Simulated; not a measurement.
# Mg8Ge8Ba4, a composed functional: a self-consistent calculation at fixed positions

Program: an electronic-structure code (development build), plane waves with its own PAW datasets. The cell is strained, with displaced atoms. It was generated, and needn't be a real material.

## Input

Lengths are in Å, energies in eV and positions fractional. Keys for the starting density, mixing and convergence are left out.

```yaml
crystal:
  lattice:
    - [-2.393817, 6.981306, 5.852477]
    - [6.951861, -2.169309, 5.562728]
    - [2.438466, 2.213958, -5.694167]
  atoms:
    - { symbol: Mg, position: [0.374009, 0.136252, 0.023344] }
    - { symbol: Mg, position: [0.372127, 0.614766, 0.501323] }
    - { symbol: Mg, position: [0.886645, 0.134402, 0.485558] }
    - { symbol: Mg, position: [0.878149, 0.634253, 0.00914] }
    - { symbol: Mg, position: [0.120308, 0.362566, 0.994717] }
    - { symbol: Mg, position: [0.132308, 0.892952, 0.509453] }
    - { symbol: Mg, position: [0.63077, 0.362116, 0.502185] }
    - { symbol: Mg, position: [0.649653, 0.893036, 0.046701] }
    - { symbol: Ge, position: [0.203943, 0.197207, 0.608916] }
    - { symbol: Ge, position: [0.186787, 0.681331, 0.083941] }
    - { symbol: Ge, position: [0.706676, 0.184722, 0.13375] }
    - { symbol: Ge, position: [0.681937, 0.677101, 0.603711] }
    - { symbol: Ge, position: [0.306955, 0.316228, 0.369811] }
    - { symbol: Ge, position: [0.298868, 0.807671, 0.887404] }
    - { symbol: Ge, position: [0.817514, 0.312212, 0.896006] }
    - { symbol: Ge, position: [0.815994, 0.794826, 0.384885] }
    - { symbol: Ba, position: [0.999547, 0.993441, 0.006316] }
    - { symbol: Ba, position: [0.994548, 0.499765, 0.488546] }
    - { symbol: Ba, position: [0.506348, 0.007224, 0.498967] }
    - { symbol: Ba, position: [0.503361, 0.508209, 0.994605] }
kpoints:
  mp_grid: { grid: [2, 2, 3], shift: [0.0, 0.0, 0.0] }
magnetization:
  spin_polarized: false
scf:
  occupations: { method: fermi_dirac }
  lower_state_search: "off"
hamiltonian:
  pseudopotentials: { kind: paw }
  xc: { exchange: r2scan, correlation: pbe }
basis:
  ecutwfc: 500
```

## Result

- Free energy: -73696.4273 eV per cell, -3684.8214 eV per atom (its zero depends on the PAW datasets)
- Energy extrapolated to zero smearing: -73696.3722 eV per cell
- Valence electrons: 232
- k-points at the start of the run: 8
- Spin: not polarised

Electrons near each atom are the smooth valence density's integral over a sphere (radii in Å: Mg 1.40, Ge 1.40, Ba 1.40). The spheres may overlap, only waves up to 11 Å⁻¹ are summed, and the values aren't ionic charges.

| Atom | Electrons |
|---|---|
| Mg 1 | 8.93 |
| Mg 2 | 8.94 |
| Mg 3 | 9.01 |
| Mg 4 | 8.96 |
| Mg 5 | 8.98 |
| Mg 6 | 8.93 |
| Mg 7 | 8.97 |
| Mg 8 | 9.02 |
| Ge 9 | 13.00 |
| Ge 10 | 13.00 |
| Ge 11 | 13.07 |
| Ge 12 | 12.95 |
| Ge 13 | 13.11 |
| Ge 14 | 12.99 |
| Ge 15 | 12.99 |
| Ge 16 | 13.00 |
| Ba 17 | 7.37 |
| Ba 18 | 7.37 |
| Ba 19 | 7.37 |
| Ba 20 | 7.36 |

Long-wave Fourier components of the smooth valence density, as the integral over the cell of the density times exp(-iG·r), in electrons:

| h k l | d, Å | Re | Im |
|---|---|---|---|
| 1 0 0 | 8.627 | 4.04 | 0.19 |
| 0 1 0 | 8.595 | -2.26 | -3.08 |
| 1 -1 0 | 6.534 | 1.93 | -0.23 |
| 1 0 -1 | 5.988 | -1.37 | -1.94 |
| 0 1 -1 | 5.759 | 3.65 | 5.96 |
| 1 1 0 | 5.724 | 0.11 | 1.39 |
| 0 0 1 | 5.700 | 0.61 | -6.54 |
| 1 1 -1 | 5.697 | -29.6 | -1.25 |
| 2 0 -1 | 4.391 | -6.01 | 0.05 |
| 1 -1 -1 | 4.384 | -49.7 | 4.15 |
| 2 0 0 | 4.313 | -48.8 | 2.27 |
| 0 2 0 | 4.297 | -44.6 | -3.97 |
| 1 -1 1 | 4.212 | -42.9 | 0.80 |
| 0 2 -1 | 4.203 | -0.63 | 0.98 |

This state isn't known to be the ground state.
